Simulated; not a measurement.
# Ba2Hg2Ge2Se8, r2SCAN: a self-consistent calculation at fixed positions

Program: an electronic-structure code (development build), plane waves with its own PAW datasets. The cell is a slab in vacuum. It was generated, and needn't be a real material.

## Input

Lengths are in Å, energies in eV and positions fractional. Keys for the starting density, mixing and convergence are left out.

```yaml
crystal:
  lattice:
    - [6.45534, 0.0, 0.0]
    - [0.210063, -11.297734, 0.0]
    - [0.0, 0.0, 21.96658087]
  atoms:
    - { symbol: Ba, position: [0.698001, 0.002342, 0.52396243] }
    - { symbol: Ba, position: [0.66041, 0.473294, 0.53404053] }
    - { symbol: Hg, position: [0.170878, 0.737079, 0.60447269] }
    - { symbol: Hg, position: [0.12283, 0.238235, 0.43876321] }
    - { symbol: Ge, position: [0.109491, 0.728888, 0.45165757] }
    - { symbol: Ge, position: [0.292276, 0.260868, 0.60030311] }
    - { symbol: Se, position: [0.880801, 0.399177, 0.39136134] }
    - { symbol: Se, position: [0.196219, 0.578081, 0.52306706] }
    - { symbol: Se, position: [0.894355, 0.087271, 0.38316438] }
    - { symbol: Se, position: [0.175909, 0.904455, 0.50786014] }
    - { symbol: Se, position: [0.744218, 0.740811, 0.45203838] }
    - { symbol: Se, position: [0.461918, 0.227505, 0.50857656] }
    - { symbol: Se, position: [0.70842, 0.76073, 0.61683562] }
    - { symbol: Se, position: [0.960697, 0.261246, 0.58277943] }
kpoints:
  mp_grid: { grid: [3, 2, 1], shift: [0.5, 0.5, 0.0] }
magnetization:
  spin_polarized: false
scf:
  occupations: { method: fermi_dirac }
hamiltonian:
  pseudopotentials: { kind: paw }
  xc: r2scan
basis:
  ecutwfc: 500
```

## Result

- Free energy: -92019.5768 eV per cell, -6572.8269 eV per atom (its zero depends on the PAW datasets)
- Energy extrapolated to zero smearing: -92019.4289 eV per cell
- Valence electrons: 216
- k-points at the start of the run: 3
- Spin: not polarised

Electrons near each atom are the smooth valence density's integral over a sphere (radii in Å: Ba 1.40, Hg 1.40, Ge 1.40, Se 1.40). The spheres may overlap, only waves up to 11 Å⁻¹ are summed, and the values aren't ionic charges.

| Atom | Electrons |
|---|---|
| Ba 1 | 7.33 |
| Ba 2 | 7.33 |
| Hg 3 | 18.46 |
| Hg 4 | 18.56 |
| Ge 5 | 12.91 |
| Ge 6 | 13.01 |
| Se 7 | 14.74 |
| Se 8 | 15.09 |
| Se 9 | 14.74 |
| Se 10 | 15.00 |
| Se 11 | 14.91 |
| Se 12 | 15.19 |
| Se 13 | 14.75 |
| Se 14 | 15.17 |

Long-wave Fourier components of the smooth valence density, as its integral over the cell times exp(-iG·r), in electrons:

| h k l | d, Å | Re | Im |
|---|---|---|---|
| 0 0 1 | 21.967 | -190 | 9.18 |
| 0 1 0 | 11.298 | -1.61 | -2.84 |
| 0 0 2 | 10.983 | 123 | -13.7 |
| 0 1 1 | 10.047 | -14.9 | -1.88 |
| 0 1 -1 | 10.047 | 18.1 | 5.66 |
| 0 1 2 | 7.875 | 20.5 | 6.77 |
| 0 1 -2 | 7.875 | -22.8 | -4.90 |
| 0 0 3 | 7.322 | -45.5 | 11.3 |
| 1 0 0 | 6.454 | 50.6 | -13.7 |
| 1 0 1 | 6.192 | -26.4 | 1.27 |
| 1 0 -1 | 6.192 | -56.9 | 31.3 |
| 0 1 3 | 6.144 | -11.7 | -10.9 |
| 0 1 -3 | 6.144 | 10.9 | 0.29 |
| 1 1 0 | 5.650 | -4.26 | 1.93 |

This state isn't known to be the ground state.
